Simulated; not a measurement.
# Sc2Si2O8, r2SCAN: a self-consistent calculation at fixed positions

Program: an electronic-structure code (development build), plane waves with its own PAW datasets. The cell is a known structure type with other elements put in, then strained and with its atoms displaced. It was generated, and needn't be a real material.

## Input

Lengths are in Å, energies in eV and positions fractional. Keys for the starting density, mixing and convergence are left out.

```yaml
crystal:
  lattice:
    - [-3.389356, 3.386639, 3.065867]
    - [3.388651, -3.387775, 3.066343]
    - [3.387403, 3.385822, -3.067122]
  atoms:
    - { symbol: Sc, position: [0.866086, 0.117303, 0.74501] }
    - { symbol: Sc, position: [0.118246, 0.871397, 0.233203] }
    - { symbol: Si, position: [0.366795, 0.621991, 0.729701] }
    - { symbol: Si, position: [0.608848, 0.358296, 0.241853] }
    - { symbol: O, position: [0.267823, 0.190052, 0.076918] }
    - { symbol: O, position: [0.198704, 0.624513, 0.949704] }
    - { symbol: O, position: [0.609445, 0.189789, 0.417023] }
    - { symbol: O, position: [0.208488, 0.253304, 0.572542] }
    - { symbol: O, position: [0.759292, 0.808799, 0.941984] }
    - { symbol: O, position: [0.808122, 0.74545, 0.472126] }
    - { symbol: O, position: [0.380452, 0.819754, 0.556805] }
    - { symbol: O, position: [0.818721, 0.37908, 0.075721] }
kpoints:
  mp_grid: { grid: [4, 4, 4], shift: [0.0, 0.0, 0.5] }
magnetization:
  spin_polarized: false
scf:
  occupations: { method: gaussian, width: 0.0345 }
  lower_state_search: "off"
hamiltonian:
  pseudopotentials: { kind: paw }
  xc: r2scan
basis:
  ecutwfc: 500
```

## Result

- Free energy: -10119.7459 eV per cell, -843.3122 eV per atom (its zero depends on the PAW datasets)
- Energy extrapolated to zero smearing: -10119.7420 eV per cell
- Valence electrons: 78
- k-points at the start of the run: 32
- Spin: not polarised

Electrons near each atom are the smooth valence density's integral over a sphere (radii in Å: Sc 1.40, Si 1.40, O 0.95). The spheres may overlap, only waves up to 11 Å⁻¹ are summed, and the values aren't ionic charges.

| Atom | Electrons |
|---|---|
| Sc 1 | 9.61 |
| Sc 2 | 9.78 |
| Si 3 | 5.51 |
| Si 4 | 6.94 |
| O 5 | 5.87 |
| O 6 | 5.70 |
| O 7 | 5.84 |
| O 8 | 5.74 |
| O 9 | 5.71 |
| O 10 | 5.67 |
| O 11 | 5.77 |
| O 12 | 5.74 |

Long-wave Fourier components of the smooth valence density, as its integral over the cell times exp(-iG·r), in electrons:

| h k l | d, Å | Re | Im |
|---|---|---|---|
| 1 -1 0 | 4.792 | 0.53 | -1.69 |
| 0 0 1 | 4.789 | 0.32 | -0.77 |
| 1 0 -1 | 4.547 | 11.3 | -1.11 |
| 0 1 -1 | 4.546 | -7.08 | 0.00 |
| 0 1 0 | 4.546 | 9.16 | 0.14 |
| 1 0 0 | 4.545 | 7.34 | -0.32 |
| 1 -1 -1 | 3.388 | 21.0 | -2.35 |
| 1 -1 1 | 3.386 | -22.3 | 1.61 |
| 1 1 -1 | 3.066 | 1.66 | 1.47 |
| 2 -1 -1 | 2.717 | -2.91 | -0.43 |
| 1 -2 0 | 2.717 | 4.17 | -0.41 |
| 1 -2 1 | 2.717 | 2.75 | -3.07 |
| 1 0 -2 | 2.716 | 3.30 | 1.91 |
| 2 -1 0 | 2.716 | 2.89 | 0.29 |

This state isn't known to be the ground state.
